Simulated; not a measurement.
# KZn4P3, a composed functional: a self-consistent calculation at fixed positions

Program: an electronic-structure code (development build), plane waves with its own PAW datasets. The cell is a known structure type with other elements put in, at an estimated volume, with no exact symmetry. It was generated, and needn't be a real material.

## Input

Lengths are in Å, energies in eV and positions fractional. Keys for the starting density, mixing and convergence are left out.

```yaml
crystal:
  lattice:
    - [4.15358952, 0.00729165, 0.00116183]
    - [-2.07048013, 3.60311336, 0.00884309]
    - [-0.00093805, -2.37385235, 11.68555293]
  atoms:
    - { symbol: K, position: [0.443827, 0.997147, 0.508802] }
    - { symbol: Zn, position: [0.333985, 0.581132, 0.904777] }
    - { symbol: Zn, position: [0.696698, 0.392663, 0.075731] }
    - { symbol: Zn, position: [0.221332, 0.313124, 0.289348] }
    - { symbol: Zn, position: [0.873791, 0.799249, 0.732181] }
    - { symbol: P, position: [0.258951, 0.474774, 0.702199] }
    - { symbol: P, position: [0.734507, 0.488989, 0.276699] }
    - { symbol: P, position: [0.97779, 0.933924, 0.990661] }
kpoints:
  mp_grid: { grid: [5, 5, 2], shift: [0.5, 0.5, 0.5] }
magnetization:
  spin_polarized: false
scf:
  occupations: { method: fermi_dirac }
  lower_state_search: "off"
hamiltonian:
  pseudopotentials: { kind: paw }
  xc: { exchange: rpw86, correlation: lyp }
basis:
  ecutwfc: 420
```

## Result

- Free energy: -17261.8289 eV per cell, -2157.7286 eV per atom (its zero depends on the PAW datasets)
- Energy extrapolated to zero smearing: -17261.8232 eV per cell
- Valence electrons: 72
- k-points at the start of the run: 25
- Spin: not polarised

Electrons near each atom are the smooth valence density's integral over a sphere (radii in Å: K 1.40, Zn 1.40, P 1.39). The spheres may overlap, only waves up to 11 Å⁻¹ are summed, and the values aren't ionic charges.

| Atom | Electrons |
|---|---|
| K 1 | 7.84 |
| Zn 2 | 11.26 |
| Zn 3 | 11.27 |
| Zn 4 | 11.66 |
| Zn 5 | 11.36 |
| P 6 | 4.68 |
| P 7 | 4.99 |
| P 8 | 4.52 |

Long-wave Fourier components of the smooth valence density, as the integral over the cell of the density times exp(-iG·r), in electrons:

| h k l | d, Å | Re | Im |
|---|---|---|---|
| 0 0 1 | 11.692 | 9.84 | 2.11 |
| 0 0 2 | 5.846 | -5.58 | 2.63 |
| 0 0 3 | 3.897 | 9.31 | 0.14 |
| 1 0 0 | 3.587 | -2.91 | -3.37 |
| 0 1 -1 | 3.586 | 7.14 | -4.67 |
| 1 -1 0 | 3.576 | 10.6 | -1.32 |
| 0 1 0 | 3.536 | -12.7 | -0.34 |
| 1 0 -1 | 3.529 | 2.13 | 1.74 |
| 1 -1 1 | 3.519 | -2.56 | 2.48 |
| 1 0 1 | 3.338 | -1.87 | 8.56 |
| 0 1 -2 | 3.329 | 8.08 | 2.38 |
| 1 -1 -1 | 3.328 | 6.43 | -2.27 |
| 0 1 1 | 3.214 | -35.1 | 5.81 |
| 1 0 -2 | 3.202 | -30.1 | 3.30 |

This state isn't known to be the ground state.
